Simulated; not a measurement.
# Pt4Gd2, PBE: a self-consistent calculation at fixed positions

Program: an electronic-structure code (development build), plane waves with its own PAW datasets. The cell matches entry 1522996 of the Crystallography Open Database, at 1.045 times its volume per atom.

## Input

Lengths are in Å, energies in eV and positions fractional. Keys for the starting density, mixing and convergence are left out.

```yaml
crystal:
  lattice:
    - [0.0, 3.872971, 3.872971]
    - [3.872971, 0.0, 3.872971]
    - [3.872971, 3.872971, 0.0]
  atoms:
    - { symbol: Pt, position: [0.625, 0.625, 0.625] }
    - { symbol: Pt, position: [0.125, 0.625, 0.625] }
    - { symbol: Pt, position: [0.625, 0.625, 0.125] }
    - { symbol: Pt, position: [0.625, 0.125, 0.625] }
    - { symbol: Gd, position: [0.0, 0.0, 0.0] }
    - { symbol: Gd, position: [0.25, 0.25, 0.25] }
kpoints:
  mp_grid: { grid: [4, 4, 4], shift: [0.0, 0.0, 0.0] }
magnetization:
  spin_polarized: false
scf:
  occupations: { method: fermi_dirac }
  lower_state_search: "off"
hamiltonian:
  pseudopotentials: { kind: paw }
  xc: pbe
basis:
  ecutwfc: 420
```

## Result

- Free energy: -68749.0846 eV per cell, -11458.1808 eV per atom (its zero depends on the PAW datasets)
- Energy extrapolated to zero smearing: -68748.2125 eV per cell
- Valence electrons: 108
- k-points at the start of the run: 8
- Spin: not polarised

Electrons near each atom are the smooth valence density's integral over a sphere (radii in Å: Pt 1.40, Gd 1.40). The spheres may overlap, only waves up to 11 Å⁻¹ are summed, and the values aren't ionic charges.

| Atom | Electrons |
|---|---|
| Pt 1 | 17.05 |
| Pt 2 | 17.05 |
| Pt 3 | 17.05 |
| Pt 4 | 17.05 |
| Gd 5 | 15.87 |
| Gd 6 | 15.87 |

Long-wave Fourier components of the smooth valence density, as its integral over the cell times exp(-iG·r), in electrons:

| h k l | d, Å | Re | Im |
|---|---|---|---|
| 0 0 1 | 4.472 | -6.41 | 6.41 |
| 0 1 0 | 4.472 | -6.41 | 6.41 |
| 1 0 0 | 4.472 | -6.41 | 6.41 |
| 1 1 1 | 4.472 | -6.41 | -6.41 |
| 0 1 -1 | 2.739 | 19.3 | 0.00 |
| 1 0 -1 | 2.739 | 19.3 | 0.00 |
| 1 1 2 | 2.739 | 19.3 | 0.00 |
| 1 2 1 | 2.739 | 19.3 | 0.00 |
| 1 -1 0 | 2.739 | 19.3 | 0.00 |
| 2 1 1 | 2.739 | 19.3 | 0.00 |
| 1 1 -1 | 2.336 | 19.7 | -19.7 |
| 1 2 0 | 2.336 | 19.7 | 19.7 |
| 2 1 0 | 2.336 | 19.7 | 19.7 |
| 2 2 1 | 2.336 | 19.7 | -19.7 |

This state isn't known to be the ground state.
